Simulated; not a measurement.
# Lu4Br4O4, PBE: a self-consistent calculation at fixed positions

Program: an electronic-structure code (development build), plane waves with its own PAW datasets. The cell is a slab in vacuum. It was generated, and needn't be a real material.

## Input

Lengths are in Å, energies in eV and positions fractional. Keys for the starting density, mixing and convergence are left out.

```yaml
crystal:
  lattice:
    - [3.683032, 0.0, 0.0]
    - [-0.079394, 3.69851, 0.0]
    - [0.0, 0.0, 30.7081473]
  atoms:
    - { symbol: Lu, position: [0.7572, 0.802378, 0.33427119] }
    - { symbol: Lu, position: [0.779565, 0.827029, 0.59830533] }
    - { symbol: Lu, position: [0.287309, 0.290384, 0.40243572] }
    - { symbol: Lu, position: [0.328952, 0.383242, 0.67022387] }
    - { symbol: Br, position: [0.270945, 0.256938, 0.27679951] }
    - { symbol: Br, position: [0.317752, 0.314866, 0.54328463] }
    - { symbol: Br, position: [0.769595, 0.83193, 0.45059113] }
    - { symbol: Br, position: [0.814737, 0.867427, 0.72320049] }
    - { symbol: O, position: [0.79681, 0.275746, 0.37188163] }
    - { symbol: O, position: [0.80686, 0.290967, 0.63647616] }
    - { symbol: O, position: [0.272411, 0.777856, 0.37134923] }
    - { symbol: O, position: [0.310306, 0.801067, 0.63237441] }
kpoints:
  mp_grid: { grid: [5, 5, 1], shift: [0.5, 0.0, 0.0] }
magnetization:
  spin_polarized: false
scf:
  occupations: { method: methfessel_paxton, width: 0.0182 }
  lower_state_search: "off"
hamiltonian:
  pseudopotentials: { kind: paw }
  xc: pbe
efield:
  axis: 3
  dipole_correction: true
basis:
  ecutwfc: 420
```

## Result

- Free energy: -72354.3590 eV per cell, -6029.5299 eV per atom (its zero depends on the PAW datasets)
- Energy extrapolated to zero smearing: -72354.3590 eV per cell
- Valence electrons: 152
- k-points at the start of the run: 13
- Spin: not polarised

Electrons near each atom are the smooth valence density's integral over a sphere (radii in Å: Lu 1.40, Br 1.40, O 0.95). The spheres may overlap, only waves up to 11 Å⁻¹ are summed, and the values aren't ionic charges.

| Atom | Electrons |
|---|---|
| Lu 1 | 23.14 |
| Lu 2 | 23.23 |
| Lu 3 | 23.46 |
| Lu 4 | 23.35 |
| Br 5 | 6.10 |
| Br 6 | 6.12 |
| Br 7 | 6.18 |
| Br 8 | 6.13 |
| O 9 | 5.89 |
| O 10 | 5.84 |
| O 11 | 5.88 |
| O 12 | 5.90 |

Long-wave Fourier components of the smooth valence density, as the integral over the cell of the density times exp(-iG·r), in electrons:

| h k l | d, Å | Re | Im |
|---|---|---|---|
| 0 0 1 | 30.708 | -97.0 | 0.50 |
| 0 0 2 | 15.354 | -12.2 | 1.15 |
| 0 0 3 | 10.236 | 77.2 | -3.68 |
| 0 0 4 | 7.677 | -66.3 | 3.73 |
| 0 0 5 | 6.142 | 23.5 | -0.17 |
| 0 0 6 | 5.118 | 4.08 | -3.95 |
| 0 0 7 | 4.387 | -8.15 | 4.67 |
| 0 0 8 | 3.838 | 2.21 | -1.57 |
| 0 1 0 | 3.699 | -0.64 | 2.35 |
| 1 0 0 | 3.682 | -8.59 | 2.38 |
| 0 1 1 | 3.672 | 1.09 | -9.17 |
| 0 1 -1 | 3.672 | -2.43 | 6.69 |
| 1 0 1 | 3.656 | 9.27 | -4.94 |
| 1 0 -1 | 3.656 | 1.12 | 1.51 |

This state isn't known to be the ground state.
